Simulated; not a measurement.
# Cl4Li2, PBE: a self-consistent calculation at fixed positions

Program: an electronic-structure code (development build), plane waves with its own PAW datasets. The cell is a known structure type with other elements put in, then strained and with its atoms displaced. It was generated, and needn't be a real material.

## Input

Lengths are in Å, energies in eV and positions fractional. Keys for the starting density, mixing and convergence are left out.

```yaml
crystal:
  lattice:
    - [6.025787, -0.015082, 0.000563]
    - [-0.015082, 5.802425, -0.039125]
    - [0.000383, -0.026651, 4.079892]
  atoms:
    - { symbol: Cl, position: [0.308998, 0.299054, 0.961898] }
    - { symbol: Cl, position: [0.167155, 0.799786, 0.457168] }
    - { symbol: Cl, position: [0.720482, 0.696744, 0.004173] }
    - { symbol: Cl, position: [0.822217, 0.184968, 0.51181] }
    - { symbol: Li, position: [0.999062, 0.966655, 0.997842] }
    - { symbol: Li, position: [0.504376, 0.499312, 0.446806] }
kpoints:
  mp_grid: { grid: [3, 3, 5], shift: [0.0, 0.0, 0.0] }
magnetization:
  spin_polarized: false
scf:
  occupations: { method: fermi_dirac }
  lower_state_search: "off"
hamiltonian:
  pseudopotentials: { kind: paw }
  xc: pbe
basis:
  ecutwfc: 420
```

## Result

- Free energy: -4732.4883 eV per cell, -788.7481 eV per atom (its zero depends on the PAW datasets)
- Energy extrapolated to zero smearing: -4732.3209 eV per cell
- Valence electrons: 34
- k-points at the start of the run: 23
- Spin: not polarised

Electrons near each atom are the smooth valence density's integral over a sphere (radii in Å: Cl 1.28, Li 1.40). The spheres may overlap, only waves up to 11 Å⁻¹ are summed, and the values aren't ionic charges.

| Atom | Electrons |
|---|---|
| Cl 1 | 6.03 |
| Cl 2 | 6.05 |
| Cl 3 | 6.07 |
| Cl 4 | 6.01 |
| Li 5 | 2.80 |
| Li 6 | 2.50 |

Long-wave Fourier components of the smooth valence density, as its integral over the cell times exp(-iG·r), in electrons:

| h k l | d, Å | Re | Im |
|---|---|---|---|
| 1 0 0 | 6.026 | 2.32 | 0.57 |
| 0 1 0 | 5.802 | 0.40 | 0.65 |
| 1 -1 0 | 4.190 | 7.42 | -1.46 |
| 1 1 0 | 4.169 | 5.69 | 1.86 |
| 0 0 1 | 4.080 | 0.25 | -0.59 |
| 1 0 1 | 3.378 | -2.34 | 0.00 |
| 1 0 -1 | 3.378 | -1.96 | 0.13 |
| 0 1 -1 | 3.358 | -3.90 | 0.30 |
| 0 1 1 | 3.317 | 0.69 | 0.68 |
| 2 0 0 | 3.013 | -6.10 | 0.77 |
| 1 -1 1 | 2.937 | 10.2 | -0.59 |
| 1 1 -1 | 2.930 | -11.4 | 2.04 |
| 1 -1 -1 | 2.909 | 11.7 | -1.69 |
| 1 1 1 | 2.902 | -12.0 | -1.42 |

This state isn't known to be the ground state.
